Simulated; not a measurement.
# Nb2BeF6, a composed functional: a self-consistent calculation at fixed positions

Program: an electronic-structure code (development build), plane waves with its own PAW datasets. The cell is a known structure type with other elements put in, then strained and with its atoms displaced. It was generated, and needn't be a real material.

## Input

Lengths are in Å, energies in eV and positions fractional. Keys for the starting density, mixing and convergence are left out.

```yaml
crystal:
  lattice:
    - [-0.075628, 3.598835, 3.580106]
    - [3.55068, -0.021882, 3.52636]
    - [3.532377, 3.526785, -0.003578]
  atoms:
    - { symbol: Nb, position: [0.249939, 0.278665, 0.282721] }
    - { symbol: Nb, position: [0.720152, 0.750429, 0.776808] }
    - { symbol: Be, position: [0.012115, 0.98549, 0.020541] }
    - { symbol: F, position: [0.762952, 0.186237, 0.256045] }
    - { symbol: F, position: [0.21136, 0.779406, 0.228048] }
    - { symbol: F, position: [0.218506, 0.773192, 0.779825] }
    - { symbol: F, position: [0.758853, 0.266499, 0.768177] }
    - { symbol: F, position: [0.208617, 0.224207, 0.813984] }
    - { symbol: F, position: [0.801698, 0.782159, 0.201492] }
kpoints:
  mp_grid: { grid: [4, 5, 5], shift: [0.0, 0.0, 0.0] }
magnetization:
  spin_polarized: false
scf:
  occupations: { method: fermi_dirac }
  lower_state_search: "off"
hamiltonian:
  pseudopotentials: { kind: paw }
  xc: { exchange: r2scan, correlation: pbe }
basis:
  ecutwfc: 500
```

## Result

- Free energy: -14076.7544 eV per cell, -1564.0838 eV per atom (its zero depends on the PAW datasets)
- Energy extrapolated to zero smearing: -14076.6620 eV per cell
- Valence electrons: 70
- k-points at the start of the run: 51
- Spin: not polarised

Electrons near each atom are the smooth valence density's integral over a sphere (radii in Å: Nb 1.40, Be 1.31, F 0.96). The spheres may overlap, only waves up to 11 Å⁻¹ are summed, and the values aren't ionic charges.

| Atom | Electrons |
|---|---|
| Nb 1 | 10.97 |
| Nb 2 | 10.96 |
| Be 3 | 8.07 |
| F 4 | 6.87 |
| F 5 | 6.91 |
| F 6 | 6.84 |
| F 7 | 6.80 |
| F 8 | 6.86 |
| F 9 | 6.90 |

Long-wave Fourier components of the smooth valence density, as its integral over the cell times exp(-iG·r), in electrons:

| h k l | d, Å | Re | Im |
|---|---|---|---|
| 1 0 0 | 4.199 | 6.38 | -0.04 |
| 0 1 0 | 4.115 | 5.36 | 0.54 |
| 0 0 1 | 4.088 | 7.29 | -0.34 |
| 1 1 1 | 4.082 | 11.3 | -0.79 |
| 0 1 1 | 3.578 | -2.28 | 1.82 |
| 1 0 1 | 3.573 | -2.80 | -1.49 |
| 1 1 0 | 3.554 | -2.11 | 2.10 |
| 1 -1 0 | 2.562 | 2.59 | 0.19 |
| 1 0 -1 | 2.542 | 3.31 | 2.14 |
| 2 1 1 | 2.537 | 2.49 | 0.94 |
| 0 1 -1 | 2.503 | 2.47 | 4.72 |
| 1 2 1 | 2.502 | 1.99 | -5.22 |
| 1 1 2 | 2.496 | 1.06 | -4.79 |
| 1 -1 -1 | 2.184 | 0.46 | 0.00 |

This state isn't known to be the ground state.
